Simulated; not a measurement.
# S16P16, a composed functional: a self-consistent calculation at fixed positions

Program: an electronic-structure code (development build), plane waves with its own PAW datasets. The cell is a slab in vacuum. It was generated, and needn't be a real material.

## Input

Lengths are in Å, energies in eV and positions fractional. Keys for the starting density, mixing and convergence are left out.

```yaml
crystal:
  lattice:
    - [6.626022, 0.0, 0.0]
    - [1.387673, -8.480111, 0.0]
    - [0.0, 0.0, 28.57731703]
  atoms:
    - { symbol: S, position: [0.573251, 0.341894, 0.45718581] }
    - { symbol: S, position: [0.637685, 0.441885, 0.68481701] }
    - { symbol: S, position: [0.504665, 0.851971, 0.47472505] }
    - { symbol: S, position: [0.54769, 0.95895, 0.7025613] }
    - { symbol: P, position: [0.53528, 0.144177, 0.2974387] }
    - { symbol: P, position: [0.590792, 0.258045, 0.52856044] }
    - { symbol: P, position: [0.288755, 0.454175, 0.45883601] }
    - { symbol: P, position: [0.321857, 0.578987, 0.68225335] }
    - { symbol: P, position: [0.489313, 0.950571, 0.40887817] }
    - { symbol: P, position: [0.547358, 0.037841, 0.63081682] }
    - { symbol: P, position: [0.813023, 0.72306, 0.4799769] }
    - { symbol: P, position: [0.872322, 0.831546, 0.70091931] }
    - { symbol: S, position: [0.064022, 0.280544, 0.34057875] }
    - { symbol: S, position: [0.100618, 0.387346, 0.56791316] }
    - { symbol: S, position: [0.97407, 0.789053, 0.36466359] }
    - { symbol: S, position: [0.014368, 0.927956, 0.59270715] }
    - { symbol: S, position: [0.495723, 0.364989, 0.33091394] }
    - { symbol: S, position: [0.551225, 0.477798, 0.55647213] }
    - { symbol: S, position: [0.153575, 0.245867, 0.47086017] }
    - { symbol: S, position: [0.180509, 0.362486, 0.69710066] }
    - { symbol: S, position: [0.526763, 0.70867, 0.3744507] }
    - { symbol: S, position: [0.583916, 0.836375, 0.60453444] }
    - { symbol: S, position: [0.954053, 0.9353, 0.46662095] }
    - { symbol: S, position: [0.993701, 0.0391, 0.69441545] }
    - { symbol: P, position: [0.208695, 0.44606, 0.30555472] }
    - { symbol: P, position: [0.263236, 0.566199, 0.53582042] }
    - { symbol: P, position: [0.2019, 0.080114, 0.3082705] }
    - { symbol: P, position: [0.272274, 0.194674, 0.53452293] }
    - { symbol: P, position: [0.824541, 0.628275, 0.39966003] }
    - { symbol: P, position: [0.878329, 0.731685, 0.62692733] }
    - { symbol: P, position: [0.81942, 0.99903, 0.39806128] }
    - { symbol: P, position: [0.879021, 0.102356, 0.62705932] }
kpoints:
  mp_grid: { grid: [3, 2, 1], shift: [0.0, 0.0, 0.0] }
magnetization:
  spin_polarized: false
scf:
  occupations: { method: gaussian, width: 0.0116 }
  lower_state_search: "off"
hamiltonian:
  pseudopotentials: { kind: paw }
  xc: { exchange: { b88: 0.75, slater: 0.25 }, correlation: vwn5 }
efield:
  axis: 3
  dipole_correction: true
basis:
  ecutwfc: 420
```

## Result

- Free energy: -26741.1921 eV per cell, -835.6623 eV per atom (its zero depends on the PAW datasets)
- Energy extrapolated to zero smearing: -26741.1904 eV per cell
- Valence electrons: 176
- k-points at the start of the run: 4
- Spin: not polarised

Electrons near each atom are the smooth valence density's integral over a sphere (radii in Å: S 1.32, P 1.39). The spheres may overlap, only waves up to 11 Å⁻¹ are summed, and the values aren't ionic charges.

| Atom | Electrons |
|---|---|
| S 1 | 5.63 |
| S 2 | 5.07 |
| S 3 | 5.53 |
| S 4 | 5.36 |
| P 5 | 4.38 |
| P 6 | 4.92 |
| P 7 | 4.95 |
| P 8 | 4.19 |
| P 9 | 4.70 |
| P 10 | 5.17 |
| P 11 | 4.55 |
| P 12 | 4.73 |
| S 13 | 5.58 |
| S 14 | 5.47 |
| S 15 | 5.51 |
| S 16 | 5.68 |
| S 17 | 5.56 |
| S 18 | 5.69 |
| S 19 | 5.62 |
| S 20 | 5.04 |
| S 21 | 5.40 |
| S 22 | 5.82 |
| S 23 | 5.38 |
| S 24 | 5.54 |
| P 25 | 4.68 |
| P 26 | 4.80 |
| P 27 | 4.47 |
| P 28 | 5.08 |
| P 29 | 4.80 |
| P 30 | 4.69 |
| P 31 | 4.69 |
| P 32 | 5.18 |

Long-wave Fourier components of the smooth valence density, as its integral over the cell times exp(-iG·r), in electrons:

| h k l | d, Å | Re | Im |
|---|---|---|---|
| 0 0 1 | 28.577 | -121 | 8.62 |
| 0 0 2 | 14.289 | 16.9 | -3.35 |
| 0 0 3 | 9.526 | 34.0 | -8.43 |
| 0 1 0 | 8.480 | 6.52 | -5.30 |
| 0 1 1 | 8.130 | -9.00 | 5.90 |
| 0 1 -1 | 8.130 | 3.99 | -3.86 |
| 0 1 2 | 7.293 | -4.09 | 0.29 |
| 0 1 -2 | 7.293 | -5.56 | 7.37 |
| 0 0 4 | 7.144 | -10.4 | 9.68 |
| 1 0 0 | 6.539 | -6.04 | 0.99 |
| 1 0 1 | 6.374 | -2.31 | 1.38 |
| 1 0 -1 | 6.374 | 12.5 | -5.26 |
| 0 1 3 | 6.334 | 19.8 | -0.97 |
| 0 1 -3 | 6.334 | -2.89 | 5.56 |

This state isn't known to be the ground state.
